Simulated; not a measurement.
# Sn2Mg4, PBE: a self-consistent calculation at fixed positions

Program: an electronic-structure code (development build), plane waves with its own PAW datasets. The cell is a slab in vacuum. It was generated, and needn't be a real material.

## Input

Lengths are in Å, energies in eV and positions fractional. Keys for the starting density, mixing and convergence are left out.

```yaml
crystal:
  lattice:
    - [4.849004, 0.0, 0.0]
    - [2.418632, 4.050798, 0.0]
    - [0.0, 0.0, 22.55166336]
  atoms:
    - { symbol: Sn, position: [0.160257, 0.118143, 0.41757538] }
    - { symbol: Sn, position: [0.548908, 0.417124, 0.6023665] }
    - { symbol: Mg, position: [0.491297, 0.549164, 0.48314332] }
    - { symbol: Mg, position: [0.831735, 0.773249, 0.62308767] }
    - { symbol: Mg, position: [0.778731, 0.911353, 0.37691233] }
    - { symbol: Mg, position: [0.032656, 0.25258, 0.56017482] }
kpoints:
  mp_grid: { grid: [4, 5, 1], shift: [0.5, 0.0, 0.0] }
magnetization:
  spin_polarized: false
scf:
  occupations: { method: fermi_dirac }
  lower_state_search: "off"
hamiltonian:
  pseudopotentials: { kind: paw }
  xc: pbe
efield:
  axis: 3
  dipole_correction: true
  amplitude: 0.238
basis:
  ecutwfc: 420
```

## Result

- Free energy: -19741.1895 eV per cell, -3290.1983 eV per atom (its zero depends on the PAW datasets)
- Energy extrapolated to zero smearing: -19741.1608 eV per cell
- Valence electrons: 68
- k-points at the start of the run: 10
- Spin: not polarised

Electrons near each atom are the smooth valence density's integral over a sphere (radii in Å: Sn 1.40, Mg 1.40). The spheres may overlap, only waves up to 11 Å⁻¹ are summed, and the values aren't ionic charges.

| Atom | Electrons |
|---|---|
| Sn 1 | 12.35 |
| Sn 2 | 12.59 |
| Mg 3 | 8.90 |
| Mg 4 | 9.00 |
| Mg 5 | 8.84 |
| Mg 6 | 9.20 |

Long-wave Fourier components of the smooth valence density, as its integral over the cell times exp(-iG·r), in electrons:

| h k l | d, Å | Re | Im |
|---|---|---|---|
| 0 0 1 | 22.552 | -56.3 | 4.01 |
| 0 0 2 | 11.276 | 27.5 | -5.85 |
| 0 0 3 | 7.517 | 4.09 | 4.62 |
| 0 0 4 | 5.638 | -24.7 | -1.11 |
| 0 0 5 | 4.510 | 27.9 | -2.81 |
| 1 0 0 | 4.163 | 0.81 | 7.12 |
| 1 1 0 | 4.158 | 5.20 | -5.65 |
| 1 0 1 | 4.094 | -5.13 | -6.78 |
| 1 0 -1 | 4.094 | 4.98 | -0.48 |
| 1 1 1 | 4.089 | -7.90 | 10.7 |
| 1 1 -1 | 4.089 | -4.09 | 4.39 |
| 0 1 0 | 4.051 | -1.21 | -5.59 |
| 0 1 1 | 3.987 | 2.86 | -5.69 |
| 0 1 -1 | 3.987 | 2.27 | 18.5 |

This state isn't known to be the ground state.
